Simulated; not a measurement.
# O6B2Sc2, r2SCAN: a self-consistent calculation at fixed positions

Program: an electronic-structure code (development build), plane waves with its own PAW datasets. The cell is strained, with displaced atoms. It was generated, and needn't be a real material.

## Input

Lengths are in Å, energies in eV and positions fractional. Keys for the starting density, mixing and convergence are left out.

```yaml
crystal:
  lattice:
    - [4.598986, -0.006479, 0.069867]
    - [-2.305104, 4.1095, 0.010882]
    - [-2.226502, 1.428677, 4.790553]
  atoms:
    - { symbol: O, position: [0.950051, 0.770845, 0.749221] }
    - { symbol: O, position: [0.25164, 0.477372, 0.73952] }
    - { symbol: O, position: [0.54739, 0.052607, 0.744968] }
    - { symbol: O, position: [0.033, 0.272519, 0.242018] }
    - { symbol: O, position: [0.760879, 0.567142, 0.241101] }
    - { symbol: O, position: [0.465395, 0.964788, 0.24221] }
    - { symbol: B, position: [0.237637, 0.730422, 0.754937] }
    - { symbol: B, position: [0.741881, 0.259421, 0.225874] }
    - { symbol: Sc, position: [0.031363, 0.000964, 0.017904] }
    - { symbol: Sc, position: [0.512855, 0.48997, 0.513069] }
kpoints:
  mp_grid: { grid: [5, 5, 4], shift: [0.0, 0.5, 0.5] }
magnetization:
  spin_polarized: false
scf:
  occupations: { method: fermi_dirac }
  lower_state_search: "off"
hamiltonian:
  pseudopotentials: { kind: paw }
  xc: r2scan
basis:
  ecutwfc: 500
```

## Result

- Free energy: -8021.2356 eV per cell, -802.1236 eV per atom (its zero depends on the PAW datasets)
- Energy extrapolated to zero smearing: -8021.2356 eV per cell
- Valence electrons: 64
- k-points at the start of the run: 50
- Spin: not polarised

Electrons near each atom are the smooth valence density's integral over a sphere (radii in Å: O 0.95, B 1.15, Sc 1.40). The spheres may overlap, only waves up to 11 Å⁻¹ are summed, and the values aren't ionic charges.

| Atom | Electrons |
|---|---|
| O 1 | 5.97 |
| O 2 | 6.10 |
| O 3 | 5.91 |
| O 4 | 6.06 |
| O 5 | 5.97 |
| O 6 | 6.03 |
| B 7 | 5.33 |
| B 8 | 5.68 |
| Sc 9 | 10.39 |
| Sc 10 | 10.27 |

Long-wave Fourier components of the smooth valence density, as the integral over the cell of the density times exp(-iG·r), in electrons:

| h k l | d, Å | Re | Im |
|---|---|---|---|
| 0 0 1 | 4.808 | 0.61 | -0.23 |
| 0 1 0 | 3.925 | -0.19 | 0.31 |
| 1 0 0 | 3.898 | 0.22 | 0.10 |
| 1 -1 -1 | 3.854 | -0.15 | -1.31 |
| 0 1 1 | 3.604 | 7.03 | -0.39 |
| 1 -1 0 | 3.533 | 6.08 | -1.84 |
| 1 0 -1 | 3.446 | 6.53 | 0.29 |
| 1 0 1 | 2.732 | 17.5 | -2.47 |
| 0 1 -1 | 2.679 | 17.0 | 0.73 |
| 1 -1 -2 | 2.663 | 16.9 | -0.73 |
| 0 0 2 | 2.404 | -14.5 | -4.17 |
| 0 1 2 | 2.386 | -0.49 | -0.96 |
| 1 -1 1 | 2.361 | -0.29 | 0.04 |
| 1 -2 -1 | 2.355 | 0.77 | -2.98 |

This state isn't known to be the ground state.
